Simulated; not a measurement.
# Fe3PdMn2V2As2, RPBE: a self-consistent calculation at fixed positions

Program: an electronic-structure code (development build), plane waves with its own PAW datasets. The cell is a stack of two films. It was generated, and needn't be a real material.

## Input

Lengths are in Å, energies in eV and positions fractional. Keys for the starting density, mixing and convergence are left out.

```yaml
crystal:
  lattice:
    - [3.923961, -0.070557, -0.011075]
    - [-0.070557, 3.861235, 0.01885]
    - [-0.032502, 0.055323, 11.359203]
  atoms:
    - { symbol: Fe, position: [0.52192, 0.09376, 0.091818] }
    - { symbol: Fe, position: [0.017832, 0.57673, 0.08256] }
    - { symbol: Fe, position: [0.009458, 0.078768, 0.260645] }
    - { symbol: Pd, position: [0.493102, 0.568207, 0.271123] }
    - { symbol: Mn, position: [0.599003, 0.177136, 0.504562] }
    - { symbol: Mn, position: [0.113594, 0.684844, 0.68723] }
    - { symbol: V, position: [0.602559, 0.667414, 0.882091] }
    - { symbol: V, position: [0.092816, 0.167991, 0.887181] }
    - { symbol: As, position: [0.59308, 0.178574, 0.72467] }
    - { symbol: As, position: [0.094568, 0.668308, 0.471756] }
kpoints:
  mp_grid: { grid: [5, 5, 2], shift: [0.5, 0.5, 0.0] }
magnetization:
  spin_polarized: false
scf:
  occupations: { method: fermi_dirac, width: 0.0193 }
  lower_state_search: "off"
hamiltonian:
  pseudopotentials: { kind: paw }
  xc: rpbe
basis:
  ecutwfc: 420
```

## Result

- Free energy: -43794.4369 eV per cell, -4379.4437 eV per atom (its zero depends on the PAW datasets)
- Energy extrapolated to zero smearing: -43794.4173 eV per cell
- Valence electrons: 152
- k-points at the start of the run: 26
- Spin: not polarised

Electrons near each atom are the smooth valence density's integral over a sphere (radii in Å: Fe 1.40, Pd 1.40, Mn 1.40, V 1.40, As 1.40). The spheres may overlap, only waves up to 11 Å⁻¹ are summed, and the values aren't ionic charges.

| Atom | Electrons |
|---|---|
| Fe 1 | 15.29 |
| Fe 2 | 15.29 |
| Fe 3 | 15.24 |
| Pd 4 | 17.13 |
| Mn 5 | 14.07 |
| Mn 6 | 14.23 |
| V 7 | 12.02 |
| V 8 | 11.99 |
| As 9 | 14.20 |
| As 10 | 13.95 |

Long-wave Fourier components of the smooth valence density, as its integral over the cell times exp(-iG·r), in electrons:

| h k l | d, Å | Re | Im |
|---|---|---|---|
| 0 0 1 | 11.359 | 5.29 | -6.80 |
| 0 0 2 | 5.679 | -9.87 | -6.98 |
| 1 0 0 | 3.922 | -1.19 | -1.51 |
| 0 1 0 | 3.859 | -2.02 | -1.71 |
| 0 0 3 | 3.786 | -10.4 | -3.92 |
| 1 0 -1 | 3.713 | 2.07 | 3.79 |
| 1 0 1 | 3.701 | -1.84 | 0.19 |
| 0 1 1 | 3.665 | 1.93 | -0.75 |
| 0 1 -1 | 3.643 | 0.76 | -5.31 |
| 1 0 -2 | 3.235 | 4.49 | 1.59 |
| 1 0 2 | 3.219 | 3.02 | 0.93 |
| 0 1 2 | 3.206 | -3.60 | -0.92 |
| 0 1 -2 | 3.178 | -0.43 | 3.12 |
| 0 0 4 | 2.840 | 17.1 | -1.75 |

This state isn't known to be the ground state.
